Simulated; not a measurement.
# In2Tl2, a composed functional: a self-consistent calculation at fixed positions

Program: an electronic-structure code (development build), plane waves with its own PAW datasets. The cell is a known structure type with other elements put in, at an estimated volume. It was generated, and needn't be a real material.

## Input

Lengths are in Å, energies in eV and positions fractional. Keys for the starting density, mixing and convergence are left out.

```yaml
crystal:
  lattice:
    - [0.0, 3.80892, 3.80892]
    - [3.80892, 0.0, 3.80892]
    - [3.80892, 3.80892, 0.0]
  atoms:
    - { symbol: In, position: [0.0, 0.0, 0.0] }
    - { symbol: In, position: [0.25, 0.25, 0.25] }
    - { symbol: Tl, position: [0.5, 0.5, 0.5] }
    - { symbol: Tl, position: [0.75, 0.75, 0.75] }
kpoints:
  mp_grid: { grid: [3, 3, 3], shift: [0, 0, 0] }
magnetization:
  spin_polarized: false
scf:
  occupations: { method: fermi_dirac, width: 0.0585 }
hamiltonian:
  pseudopotentials: { kind: paw }
  xc:
    exchange: pbe
    correlation: pbe
    exx: { coeff: 0.421, omega: 0.336 }
basis:
  ecutwfc: 420
```

## Result

The hybrid ran on the mesh above. Its free energy and density were then corrected to a 4×4×4 mesh, by adding the change that a PBE run showed between the two meshes.

- Free energy: -34108.4221 eV per cell, -8527.1055 eV per atom (its zero depends on the PAW datasets)
- Valence electrons: 52
- k-points at the start of the run: 4
- Spin: not polarised

Electrons near each atom are the smooth valence density's integral over a sphere (radii in Å: In 1.40, Tl 1.40). The spheres may overlap, only waves up to 11 Å⁻¹ are summed, and the values aren't ionic charges.

| Atom | Electrons |
|---|---|
| In 1 | 11.32 |
| In 2 | 11.32 |
| Tl 3 | 11.26 |
| Tl 4 | 11.26 |

Long-wave Fourier components of the smooth valence density, as its integral over the cell times exp(-iG·r), in electrons:

| h k l | d, Å | Re | Im |
|---|---|---|---|
| 0 0 1 | 4.398 | 0.35 | -0.35 |
| 0 1 0 | 4.398 | 0.35 | -0.35 |
| 1 0 0 | 4.398 | 0.35 | -0.35 |
| 1 1 1 | 4.398 | 0.35 | 0.35 |
| 0 1 -1 | 2.693 | 25.8 | 0.00 |
| 1 0 -1 | 2.693 | 25.8 | 0.00 |
| 1 1 2 | 2.693 | 25.8 | 0.00 |
| 1 2 1 | 2.693 | 25.8 | 0.00 |
| 1 -1 0 | 2.693 | 25.8 | 0.00 |
| 2 1 1 | 2.693 | 25.8 | 0.00 |
| 0 1 2 | 2.297 | 0.82 | 0.82 |
| 0 2 1 | 2.297 | 0.82 | 0.82 |
| 1 0 2 | 2.297 | 0.82 | 0.82 |
| 1 1 -1 | 2.297 | 0.82 | -0.82 |

This state isn't known to be the ground state.
